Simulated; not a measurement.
# NiP, PBE +U: a self-consistent calculation at fixed positions

Program: an electronic-structure code (development build), plane waves with its own PAW datasets. The cell is a known structure type with other elements put in, at an estimated volume. It was generated, and needn't be a real material.

## Input

Lengths are in Å, energies in eV and positions fractional. Keys for the starting density, mixing and convergence are left out.

```yaml
crystal:
  lattice:
    - [0.0, 2.69805883, 2.69805883]
    - [2.69805883, 0.0, 2.69805883]
    - [2.69805883, 2.69805883, 0.0]
  atoms:
    - { symbol: Ni, position: [0.0, 0.0, 0.0], spin: 3.0 }
    - { symbol: P, position: [0.25, 0.25, 0.25] }
kpoints:
  mp_grid: { grid: [6, 6, 6], shift: [0.0, 0.0, 0.0] }
magnetization:
  spin_polarized: true
scf:
  occupations: { method: gaussian, width: 0.0299 }
hamiltonian:
  pseudopotentials: { kind: paw }
  xc: pbe
  hubbard:
    projectors: all-electron-ortho-atomic
    sites: [{ species: Ni, l: d, u_eff: 1.71 }]
basis:
  ecutwfc: 420
```

## Result

- Free energy: -6594.3868 eV per cell, -3297.1934 eV per atom (its zero depends on the PAW datasets)
- Energy extrapolated to zero smearing: -6594.3863 eV per cell
- Valence electrons: 23
- k-points at the start of the run: 16
- Spin: collinear, with every site's spin moment under 0.01 μB

Electrons near each atom are the smooth valence density's integral over a sphere (radii in Å: Ni 1.38, P 1.39). The spheres may overlap, only waves up to 11 Å⁻¹ are summed, and the values aren't ionic charges.

| Atom | Electrons |
|---|---|
| Ni 1 | 17.65 |
| P 2 | 4.38 |

Eigenvalues of the Hubbard occupation matrices (spin up; spin down):

- Ni 1 3d: 0.84 0.84 0.84 0.94 0.94; 0.84 0.84 0.84 0.94 0.94

Long-wave Fourier components of the smooth valence density, as its integral over the cell times exp(-iG·r), in electrons:

| h k l | d, Å | Re | Im |
|---|---|---|---|
| 0 0 1 | 3.115 | 13.8 | -1.83 |
| 0 1 0 | 3.115 | 13.8 | -1.83 |
| 1 0 0 | 3.115 | 13.8 | -1.83 |
| 1 1 1 | 3.115 | 13.8 | 1.83 |
| 0 1 1 | 2.698 | 11.6 | 0.00 |
| 1 0 1 | 2.698 | 11.6 | 0.00 |
| 1 1 0 | 2.698 | 11.6 | 0.00 |
| 1 2 1 | 1.908 | 10.3 | 0.00 |
| 2 1 1 | 1.908 | 10.3 | 0.00 |
| 0 1 -1 | 1.908 | 10.3 | 0.00 |
| 1 0 -1 | 1.908 | 10.3 | 0.00 |
| 1 1 2 | 1.908 | 10.3 | 0.00 |
| 1 -1 0 | 1.908 | 10.3 | 0.00 |
| 0 1 2 | 1.627 | 8.58 | -0.13 |

This state isn't known to be the ground state.
